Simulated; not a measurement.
# V2P2, r2SCAN: a self-consistent calculation at fixed positions

Program: an electronic-structure code (development build), plane waves with its own PAW datasets. The cell is a known structure type with other elements put in, at an estimated volume. It was generated, and needn't be a real material.

## Input

Lengths are in Å, energies in eV and positions fractional. Keys for the starting density, mixing and convergence are left out.

```yaml
crystal:
  lattice:
    - [4.94116525, 2.47058262, 2.47058262]
    - [2.47058262, 4.94116525, 2.47058262]
    - [2.47058262, 2.47058262, 4.94116525]
  atoms:
    - { symbol: V, position: [0.0, 0.0, 0.0], spin: 2.0 }
    - { symbol: V, position: [0.5, 0.5, 0.5], spin: -2.0 }
    - { symbol: P, position: [0.25, 0.25, 0.25] }
    - { symbol: P, position: [0.75, 0.75, 0.75] }
kpoints:
  mp_grid: { grid: [6, 6, 6], shift: [0.5, 0.5, 0.5] }
magnetization:
  spin_polarized: true
scf:
  occupations: { method: fermi_dirac, width: 0.0527 }
hamiltonian:
  pseudopotentials: { kind: paw }
  xc: r2scan
basis:
  ecutwfc: 500
```

## Result

- Free energy: -7354.9427 eV per cell, -1838.7357 eV per atom (its zero depends on the PAW datasets)
- Energy extrapolated to zero smearing: -7354.9298 eV per cell
- Valence electrons: 36
- k-points at the start of the run: 108 (the crystal's symmetry wasn't imposed)
- Spin: collinear
- Total spin moment of the cell: about 0.0 μB

Electrons near each atom are the smooth valence density's integral over a sphere (radii in Å: V 1.40, P 1.39). The spheres may overlap, only waves up to 11 Å⁻¹ are summed, and the values aren't ionic charges. The spin moments are the program's own, from other spheres that don't overlap.

| Atom | Electrons | Spin moment, μB |
|---|---|---|
| V 1 | 12.26 | 1.60 |
| V 2 | 12.26 | -1.60 |
| P 3 | 4.87 | 0.00 |
| P 4 | 4.87 | 0.00 |

Long-wave Fourier components of the smooth valence density, as the integral over the cell of the density times exp(-iG·r), in electrons:

| h k l | d, Å | Re | Im |
|---|---|---|---|
| 0 1 1 | 2.853 | 12.8 | 0.00 |
| 1 0 1 | 2.853 | 12.8 | 0.00 |
| 1 1 0 | 2.853 | 12.8 | 0.00 |
| 2 2 2 | 2.853 | 12.8 | 0.00 |
| 2 1 1 | 2.471 | 16.3 | 0.00 |
| 1 1 2 | 2.471 | 16.2 | 0.00 |
| 1 2 1 | 2.471 | 16.2 | 0.00 |
| 1 0 -1 | 1.747 | 9.58 | 0.00 |
| 1 -1 0 | 1.747 | 9.58 | 0.00 |
| 0 1 -1 | 1.747 | 9.66 | 0.00 |
| 3 2 3 | 1.747 | 9.64 | 0.00 |
| 3 3 2 | 1.747 | 9.64 | 0.00 |
| 2 3 3 | 1.747 | 9.53 | 0.00 |
| 2 0 0 | 1.490 | 8.02 | 0.00 |

This state isn't known to be the ground state.
